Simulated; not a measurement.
# PtCrCl6, BLYP: a self-consistent calculation at fixed positions

Program: an electronic-structure code (development build), plane waves with its own PAW datasets. The cell is a known structure type with other elements put in, at an estimated volume. It was generated, and needn't be a real material.

## Input

Lengths are in Å, energies in eV and positions fractional. Keys for the starting density, mixing and convergence are left out.

```yaml
crystal:
  lattice:
    - [6.3212706, 0.0, 0.0]
    - [-3.1606353, 5.47438463, 0.0]
    - [0.0, -3.64958512, 5.81977923]
  atoms:
    - { symbol: Pt, position: [0.0, 0.0, 0.0] }
    - { symbol: Cr, position: [0.5, 0.0, 0.5] }
    - { symbol: Cl, position: [0.236, 0.876, 0.751] }
    - { symbol: Cl, position: [0.875, 0.111, 0.751] }
    - { symbol: Cl, position: [0.64, 0.515, 0.751] }
    - { symbol: Cl, position: [0.764, 0.124, 0.249] }
    - { symbol: Cl, position: [0.125, 0.889, 0.249] }
    - { symbol: Cl, position: [0.36, 0.485, 0.249] }
kpoints:
  mp_grid: { grid: [4, 4, 3], shift: [0.0, 0.5, 0.0] }
magnetization:
  spin_polarized: false
scf:
  occupations: { method: fermi_dirac }
  lower_state_search: "off"
hamiltonian:
  pseudopotentials: { kind: paw }
  xc: blyp
basis:
  ecutwfc: 420
```

## Result

- Free energy: -22444.6178 eV per cell, -2805.5772 eV per atom (its zero depends on the PAW datasets)
- Energy extrapolated to zero smearing: -22444.4609 eV per cell
- Valence electrons: 74
- k-points at the start of the run: 24
- Spin: not polarised

Electrons near each atom are the smooth valence density's integral over a sphere (radii in Å: Pt 1.40, Cr 1.40, Cl 1.28). The spheres may overlap, only waves up to 11 Å⁻¹ are summed, and the values aren't ionic charges.

| Atom | Electrons |
|---|---|
| Pt 1 | 16.96 |
| Cr 2 | 12.86 |
| Cl 3 | 6.20 |
| Cl 4 | 6.20 |
| Cl 5 | 6.20 |
| Cl 6 | 6.20 |
| Cl 7 | 6.20 |
| Cl 8 | 6.20 |

Long-wave Fourier components of the smooth valence density, as its integral over the cell times exp(-iG·r), in electrons:

| h k l | d, Å | Re | Im |
|---|---|---|---|
| 0 0 1 | 5.820 | 3.42 | 0.00 |
| 1 0 0 | 5.224 | 4.75 | 0.00 |
| 1 -1 0 | 5.224 | 4.75 | 0.00 |
| 0 1 -1 | 5.224 | 4.75 | 0.00 |
| 0 1 0 | 4.638 | 30.4 | 0.00 |
| 1 0 -1 | 4.638 | 30.4 | 0.00 |
| 1 -1 1 | 4.638 | 30.4 | 0.00 |
| 0 1 -2 | 3.413 | 17.8 | 0.00 |
| 1 0 1 | 3.413 | 17.8 | 0.00 |
| 1 -1 -1 | 3.413 | 17.8 | 0.00 |
| 2 -1 0 | 3.161 | 10.6 | 0.00 |
| 1 1 -1 | 3.161 | 10.6 | 0.00 |
| 1 -2 1 | 3.161 | 10.6 | 0.00 |
| 0 1 1 | 2.944 | 0.38 | 0.00 |

This state isn't known to be the ground state.
